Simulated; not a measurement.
# Cs2Pb2F6, PBE: a self-consistent calculation at fixed positions

Program: an electronic-structure code (development build), plane waves with its own PAW datasets. The cell is strained, with displaced atoms. It was generated, and needn't be a real material. It carries a charge of +1 e.

## Input

Lengths are in Å, energies in eV and positions fractional. Keys for the starting density, mixing and convergence are left out.

```yaml
crystal:
  lattice:
    - [3.554588, 2.093708, 5.498013]
    - [-3.504259, 2.067054, 5.475743]
    - [0.002081, -4.0258, 5.437209]
  atoms:
    - { symbol: Cs, position: [0.273245, 0.213041, 0.233829], spin: 0.1 }
    - { symbol: Cs, position: [0.761524, 0.738816, 0.74005], spin: 0.1 }
    - { symbol: Pb, position: [0.002553, 0.003664, 0.003242], spin: 0.1 }
    - { symbol: Pb, position: [0.505658, 0.488137, 0.481802], spin: 0.1 }
    - { symbol: F, position: [0.82188, 0.68686, 0.275038], spin: 0.1 }
    - { symbol: F, position: [0.304334, 0.772257, 0.678007], spin: 0.1 }
    - { symbol: F, position: [0.678462, 0.254817, 0.790969], spin: 0.1 }
    - { symbol: F, position: [0.811738, 0.170465, 0.258355], spin: 0.1 }
    - { symbol: F, position: [0.175806, 0.255341, 0.802356], spin: 0.1 }
    - { symbol: F, position: [0.291053, 0.741474, 0.162788], spin: 0.1 }
kpoints:
  mp_grid: { grid: [3, 3, 3], shift: [0.5, 0.5, 0.5] }
magnetization:
  spin_polarized: true
scf:
  occupations: { method: fermi_dirac, width: 0.0261 }
hamiltonian:
  pseudopotentials: { kind: paw }
  xc: pbe
basis:
  ecutwfc: 420
total_charge: 1.0
```

## Result

- Free energy: -40015.9170 eV per cell, -4001.5917 eV per atom (its zero depends on the PAW datasets)
- Energy extrapolated to zero smearing: -40015.9138 eV per cell
- Valence electrons: 87
- k-points at the start of the run: 14
- Spin: collinear, with every site's spin moment under 0.01 μB

Electrons near each atom are the smooth valence density's integral over a sphere (radii in Å: Cs 1.40, Pb 1.40, F 0.96). The spheres may overlap, only waves up to 11 Å⁻¹ are summed, and the values aren't ionic charges.

| Atom | Electrons |
|---|---|
| Cs 1 | 6.66 |
| Cs 2 | 6.66 |
| Pb 3 | 11.86 |
| Pb 4 | 11.65 |
| F 5 | 6.60 |
| F 6 | 6.61 |
| F 7 | 6.61 |
| F 8 | 6.67 |
| F 9 | 6.66 |
| F 10 | 6.63 |

Long-wave Fourier components of the smooth valence density, as the integral over the cell of the density times exp(-iG·r), in electrons:

| h k l | d, Å | Re | Im |
|---|---|---|---|
| 1 0 0 | 5.769 | 1.13 | -0.25 |
| 0 1 0 | 5.716 | 1.80 | -0.61 |
| 0 0 1 | 5.692 | 3.35 | -1.62 |
| 1 1 1 | 5.470 | 3.19 | -2.08 |
| 1 1 0 | 4.937 | 21.6 | -3.79 |
| 1 0 1 | 4.884 | 20.9 | -7.23 |
| 0 1 1 | 4.879 | 21.6 | -4.80 |
| 1 0 -1 | 3.538 | 13.9 | 0.50 |
| 1 -1 0 | 3.529 | 13.3 | 0.33 |
| 0 1 -1 | 3.515 | 13.1 | -3.43 |
| 2 1 1 | 3.431 | 15.0 | -6.91 |
| 1 2 1 | 3.407 | 12.4 | 2.76 |
| 1 1 2 | 3.380 | 13.9 | -6.71 |
| 1 1 -1 | 3.010 | -1.22 | 0.79 |

This state isn't known to be the ground state.
